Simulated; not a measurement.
# LiNb2Se4, PBE +U with spin-orbit coupling: a self-consistent calculation at fixed positions

Program: an electronic-structure code (development build), plane waves with its own PAW datasets. The cell is a known structure type with other elements put in, at an estimated volume. It was generated, and needn't be a real material.

## Input

Lengths are in Å, energies in eV and positions fractional. Keys for the starting density, mixing and convergence are left out.

```yaml
crystal:
  lattice:
    - [0.0, 3.757567, 0.0]
    - [6.468831, 0.0, 0.0]
    - [-3.016196, 1.878783, -5.578902]
  atoms:
    - { symbol: Li, position: [0.0, 0.0, 0.0] }
    - { symbol: Nb, position: [0.266, 0.712, 0.468], spin: 1, spin_axis: [0.0, 1.0, 0.0] }
    - { symbol: Nb, position: [0.734, 0.288, 0.532], spin: 1, spin_axis: [0.0, 1.0, 0.0] }
    - { symbol: Se, position: [0.366, 0.981, 0.268] }
    - { symbol: Se, position: [0.634, 0.019, 0.732] }
    - { symbol: Se, position: [0.882, 0.455, 0.236] }
    - { symbol: Se, position: [0.118, 0.545, 0.764] }
kpoints:
  mp_grid: { grid: [5, 3, 3], shift: [0.0, 0.0, 0.5] }
magnetization:
  noncollinear: true
  spin_orbit: true
scf:
  occupations: { method: fermi_dirac }
hamiltonian:
  pseudopotentials: { kind: paw_fr }
  xc: pbe
  hubbard:
    projectors: all-electron-ortho-atomic
    sites: [{ species: Nb, l: d, u_eff: 3.85 }]
basis:
  ecutwfc: 420
```

## Result

- Free energy: -31185.2820 eV per cell, -4455.0403 eV per atom (its zero depends on the PAW datasets)
- Energy extrapolated to zero smearing: -31185.2645 eV per cell
- Valence electrons: 93
- k-points at the start of the run: 45 (the crystal's symmetry wasn't imposed)
- Spin: spinor wavefunctions
- Total spin moment of the cell: about (-2.8, 0.3, 1.1) μB

Electrons near each atom are the smooth valence density's integral over a sphere (radii in Å: Li 1.40, Nb 1.40, Se 1.40). The spheres may overlap, only waves up to 11 Å⁻¹ are summed, and the values aren't ionic charges. The spin moments are the program's own, under a smooth weight round each atom that overlaps its neighbours', so an atom can show some of a neighbour's spin and they needn't add up to the total.

| Atom | Electrons | Spin moment (x, y, z), μB |
|---|---|---|
| Li 1 | 3.07 | -0.01, 0.00, 0.01 |
| Nb 2 | 11.45 | -0.96, 0.10, 0.40 |
| Nb 3 | 11.45 | -0.95, 0.10, 0.40 |
| Se 4 | 15.24 | 0.03, 0.00, -0.01 |
| Se 5 | 15.25 | 0.01, 0.00, 0.00 |
| Se 6 | 15.37 | 0.00, 0.00, 0.00 |
| Se 7 | 15.36 | 0.03, 0.00, -0.01 |

Eigenvalues of the Hubbard occupation matrices (spin and orbital together):

- Nb 2 4d: 0.12 0.13 0.15 0.29 0.37 0.37 0.46 0.46 0.69 0.94
- Nb 3 4d: 0.13 0.14 0.15 0.33 0.37 0.38 0.43 0.45 0.77 0.87

Long-wave Fourier components of the smooth valence density, as its integral over the cell times exp(-iG·r), in electrons:

| h k l | d, Å | Re | Im |
|---|---|---|---|
| 0 1 0 | 5.690 | -1.51 | -0.02 |
| 0 0 1 | 5.579 | -18.7 | 0.00 |
| 0 1 -1 | 5.501 | 2.21 | -0.08 |
| 1 0 0 | 3.561 | 2.11 | 0.02 |
| 1 0 1 | 3.561 | 2.11 | -0.02 |
| 0 1 1 | 3.280 | 0.07 | 0.06 |
| 1 1 0 | 3.249 | -8.60 | 0.00 |
| 1 -1 1 | 3.249 | -8.60 | 0.00 |
| 0 2 -1 | 3.232 | -2.49 | 0.02 |
| 0 1 -2 | 3.171 | 5.42 | 0.04 |
| 0 2 0 | 2.845 | 28.9 | 0.01 |
| 1 -1 0 | 2.832 | -44.7 | -0.01 |
| 1 1 1 | 2.832 | -44.7 | 0.01 |
| 0 0 2 | 2.789 | -27.5 | -0.02 |

This state isn't known to be the ground state.
